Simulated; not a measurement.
# Tm2Na2C3O9, PBEsol: a self-consistent calculation at fixed positions

Program: an electronic-structure code (development build), plane waves with its own PAW datasets. The cell is a known structure type with other elements put in, at an estimated volume. It was generated, and needn't be a real material.

## Input

Lengths are in Å, energies in eV and positions fractional. Keys for the starting density, mixing and convergence are left out.

```yaml
crystal:
  lattice:
    - [-4.890567, 0.0, 0.0]
    - [0.0, -5.453076, 3.513458]
    - [0.0, 5.453076, 3.513458]
  atoms:
    - { symbol: Tm, position: [0.5, 0.7795, 0.2125] }
    - { symbol: Tm, position: [0.5, 0.2125, 0.7795] }
    - { symbol: Na, position: [0.0, 0.9263, 0.9263] }
    - { symbol: Na, position: [0.5, 0.6122, 0.6122] }
    - { symbol: C, position: [0.0, 0.8736, 0.4658] }
    - { symbol: C, position: [0.0, 0.4658, 0.8736] }
    - { symbol: O, position: [0.0, 0.8757, 0.2727] }
    - { symbol: O, position: [0.0, 0.2727, 0.8757] }
    - { symbol: O, position: [0.7739, 0.8696, 0.5608] }
    - { symbol: O, position: [0.2261, 0.5608, 0.8696] }
    - { symbol: O, position: [0.2261, 0.8696, 0.5608] }
    - { symbol: O, position: [0.7739, 0.5608, 0.8696] }
    - { symbol: C, position: [0.5, 0.2253, 0.2253] }
    - { symbol: O, position: [0.5, 0.0415, 0.0415] }
    - { symbol: O, position: [0.5, 0.2098, 0.4124] }
    - { symbol: O, position: [0.5, 0.4124, 0.2098] }
kpoints:
  mp_grid: { grid: [4, 3, 3], shift: [0.5, 0.5, 0.5] }
magnetization:
  spin_polarized: false
scf:
  occupations: { method: cold, width: 0.0766 }
  lower_state_search: "off"
hamiltonian:
  pseudopotentials: { kind: paw }
  xc: pbesol
basis:
  ecutwfc: 420
```

## Result

- Free energy: -34339.5448 eV per cell, -2146.2216 eV per atom (its zero depends on the PAW datasets)
- Energy extrapolated to zero smearing: -34339.5782 eV per cell
- Valence electrons: 130
- k-points at the start of the run: 8
- Spin: not polarised

Electrons near each atom are the smooth valence density's integral over a sphere (radii in Å: Tm 1.40, Na 1.40, C 1.06, O 0.95). The spheres may overlap, only waves up to 11 Å⁻¹ are summed, and the values aren't ionic charges.

| Atom | Electrons |
|---|---|
| Tm 1 | 21.04 |
| Tm 2 | 21.04 |
| Na 3 | 8.35 |
| Na 4 | 8.56 |
| C 5 | 6.25 |
| C 6 | 6.25 |
| O 7 | 6.00 |
| O 8 | 6.00 |
| O 9 | 6.01 |
| O 10 | 6.01 |
| O 11 | 6.01 |
| O 12 | 6.01 |
| C 13 | 6.22 |
| O 14 | 5.99 |
| O 15 | 6.01 |
| O 16 | 6.01 |

Long-wave Fourier components of the smooth valence density, as its integral over the cell times exp(-iG·r), in electrons:

| h k l | d, Å | Re | Im |
|---|---|---|---|
| 0 0 1 | 5.907 | 11.7 | 8.49 |
| 0 1 0 | 5.907 | 11.7 | 8.49 |
| 0 1 -1 | 5.453 | -30.9 | 0.00 |
| 1 0 0 | 4.891 | -38.2 | 0.00 |
| 1 0 1 | 3.767 | 4.21 | 11.1 |
| 1 0 -1 | 3.767 | 4.21 | -11.1 |
| 1 1 0 | 3.767 | 4.21 | 11.1 |
| 1 -1 0 | 3.767 | 4.21 | -11.1 |
| 1 1 -1 | 3.641 | 8.67 | 0.00 |
| 1 -1 1 | 3.641 | 8.67 | 0.00 |
| 0 1 1 | 3.514 | 20.4 | -16.1 |
| 0 1 -2 | 3.229 | -14.1 | 10.6 |
| 0 2 -1 | 3.229 | -14.1 | -10.6 |
| 0 0 2 | 2.954 | -20.3 | 7.61 |

This state isn't known to be the ground state.
